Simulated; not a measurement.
# O4Ge4Nb4, r2SCAN: a self-consistent calculation at fixed positions

Program: an electronic-structure code (development build), plane waves with its own PAW datasets. The cell is a known structure type with other elements put in, at an estimated volume. It was generated, and needn't be a real material.

## Input

Lengths are in Å, energies in eV and positions fractional. Keys for the starting density, mixing and convergence are left out.

```yaml
crystal:
  lattice:
    - [5.446215, 0.0, 0.0]
    - [0.0, 5.515251, 0.0]
    - [-1.010651, 0.0, 5.600122]
  atoms:
    - { symbol: O, position: [0.0636, 0.3244, 0.3476] }
    - { symbol: O, position: [0.9364, 0.8244, 0.1524] }
    - { symbol: O, position: [0.9364, 0.6756, 0.6524] }
    - { symbol: O, position: [0.0636, 0.1756, 0.8476] }
    - { symbol: Ge, position: [0.4402, 0.7546, 0.4782] }
    - { symbol: Ge, position: [0.5598, 0.2546, 0.0218] }
    - { symbol: Ge, position: [0.5598, 0.2454, 0.5218] }
    - { symbol: Ge, position: [0.4402, 0.7454, 0.9782] }
    - { symbol: Nb, position: [0.2911, 0.0472, 0.2151] }
    - { symbol: Nb, position: [0.7089, 0.5472, 0.2849] }
    - { symbol: Nb, position: [0.7089, 0.9528, 0.7849] }
    - { symbol: Nb, position: [0.2911, 0.4528, 0.7151] }
kpoints:
  mp_grid: { grid: [4, 3, 3], shift: [0.5, 0.0, 0.0] }
magnetization:
  spin_polarized: false
scf:
  occupations: { method: gaussian, width: 0.04 }
  lower_state_search: "off"
hamiltonian:
  pseudopotentials: { kind: paw }
  xc: r2scan
basis:
  ecutwfc: 500
```

## Result

- Free energy: -37729.8693 eV per cell, -3144.1558 eV per atom (its zero depends on the PAW datasets)
- Energy extrapolated to zero smearing: -37729.8675 eV per cell
- Valence electrons: 132
- k-points at the start of the run: 12
- Spin: not polarised

Electrons near each atom are the smooth valence density's integral over a sphere (radii in Å: O 0.95, Ge 1.40, Nb 1.40). The spheres may overlap, only waves up to 11 Å⁻¹ are summed, and the values aren't ionic charges.

| Atom | Electrons |
|---|---|
| O 1 | 5.61 |
| O 2 | 5.61 |
| O 3 | 5.61 |
| O 4 | 5.61 |
| Ge 5 | 14.01 |
| Ge 6 | 14.01 |
| Ge 7 | 14.01 |
| Ge 8 | 14.01 |
| Nb 9 | 11.84 |
| Nb 10 | 11.84 |
| Nb 11 | 11.84 |
| Nb 12 | 11.84 |

Long-wave Fourier components of the smooth valence density, as its integral over the cell times exp(-iG·r), in electrons:

| h k l | d, Å | Re | Im |
|---|---|---|---|
| 1 0 0 | 5.360 | -35.6 | 0.00 |
| 0 1 1 | 3.929 | 11.1 | 0.00 |
| 0 1 -1 | 3.929 | 11.1 | 0.00 |
| 1 1 0 | 3.844 | -0.42 | 0.00 |
| 1 -1 0 | 3.844 | 0.42 | 0.00 |
| 1 1 -1 | 3.376 | 28.6 | 0.00 |
| 1 -1 -1 | 3.376 | 28.6 | 0.00 |
| 1 1 1 | 2.996 | -18.0 | 0.00 |
| 1 -1 1 | 2.996 | -18.0 | 0.00 |
| 0 0 2 | 2.800 | 7.55 | 0.00 |
| 0 2 0 | 2.758 | -26.7 | 0.00 |
| 1 0 -2 | 2.685 | -32.1 | 0.00 |
| 2 0 0 | 2.680 | 17.9 | 0.00 |
| 0 1 2 | 2.497 | 1.01 | 0.00 |

This state isn't known to be the ground state.
